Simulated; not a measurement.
# Ag5Sr2LaS6, r2SCAN: a self-consistent calculation at fixed positions

Program: an electronic-structure code (development build), plane waves with its own PAW datasets. The cell is a known structure type with other elements put in, at an estimated volume. It was generated, and needn't be a real material.

## Input

Lengths are in Å, energies in eV and positions fractional. Keys for the starting density, mixing and convergence are left out.

```yaml
crystal:
  lattice:
    - [0.0, 4.18964, 0.0]
    - [6.889774, -2.09482, 0.0]
    - [0.931479, 0.0, -11.069517]
  atoms:
    - { symbol: Ag, position: [0.01946, 0.03892, 0.7454] }
    - { symbol: Ag, position: [0.98054, 0.96108, 0.2546] }
    - { symbol: Ag, position: [0.0, 0.0, 0.0] }
    - { symbol: Sr, position: [0.25106, 0.50212, 0.29239] }
    - { symbol: Sr, position: [0.74894, 0.49788, 0.70761] }
    - { symbol: La, position: [0.5, 0.0, 0.5] }
    - { symbol: S, position: [0.157, 0.314, 0.8984] }
    - { symbol: S, position: [0.843, 0.686, 0.1016] }
    - { symbol: S, position: [0.1336, 0.2672, 0.5515] }
    - { symbol: S, position: [0.8664, 0.7328, 0.4485] }
    - { symbol: Ag, position: [0.3505, 0.701, 0.96514] }
    - { symbol: Ag, position: [0.6495, 0.299, 0.03486] }
    - { symbol: S, position: [0.4136, 0.8272, 0.7437] }
    - { symbol: S, position: [0.5864, 0.1728, 0.2563] }
kpoints:
  mp_grid: { grid: [5, 3, 2], shift: [0.0, 0.0, 0.0] }
magnetization:
  spin_polarized: false
scf:
  occupations: { method: cold, width: 0.0134 }
  lower_state_search: "off"
hamiltonian:
  pseudopotentials: { kind: paw }
  xc: r2scan
basis:
  ecutwfc: 500
```

## Result

- Free energy: -56846.5204 eV per cell, -4060.4657 eV per atom (its zero depends on the PAW datasets)
- Energy extrapolated to zero smearing: -56846.5204 eV per cell
- Valence electrons: 162
- k-points at the start of the run: 16
- Spin: not polarised

Electrons near each atom are the smooth valence density's integral over a sphere (radii in Å: Ag 1.40, Sr 1.40, La 1.40, S 1.32). The spheres may overlap, only waves up to 11 Å⁻¹ are summed, and the values aren't ionic charges.

| Atom | Electrons |
|---|---|
| Ag 1 | 18.12 |
| Ag 2 | 18.12 |
| Ag 3 | 18.23 |
| Sr 4 | 7.95 |
| Sr 5 | 7.95 |
| La 6 | 8.19 |
| S 7 | 5.44 |
| S 8 | 5.44 |
| S 9 | 5.40 |
| S 10 | 5.40 |
| Ag 11 | 18.05 |
| Ag 12 | 18.05 |
| S 13 | 5.42 |
| S 14 | 5.42 |

Long-wave Fourier components of the smooth valence density, as its integral over the cell times exp(-iG·r), in electrons:

| h k l | d, Å | Re | Im |
|---|---|---|---|
| 0 0 1 | 11.069 | 36.1 | 0.00 |
| 0 1 0 | 6.865 | 32.6 | 0.00 |
| 0 1 1 | 6.067 | 0.80 | 0.00 |
| 0 1 -1 | 5.627 | -1.32 | 0.00 |
| 0 0 2 | 5.535 | 9.37 | 0.00 |
| 0 1 2 | 4.497 | -21.1 | 0.00 |
| 0 1 -2 | 4.143 | -1.07 | 0.00 |
| 1 0 0 | 4.007 | 23.7 | 0.00 |
| 1 -1 0 | 4.007 | 23.7 | 0.00 |
| 1 0 1 | 3.798 | 7.94 | 0.00 |
| 1 -1 -1 | 3.798 | 7.94 | 0.00 |
| 1 0 -1 | 3.739 | -5.47 | 0.00 |
| 1 -1 1 | 3.739 | -5.47 | 0.00 |
| 0 0 3 | 3.690 | 36.6 | 0.00 |

This state isn't known to be the ground state.
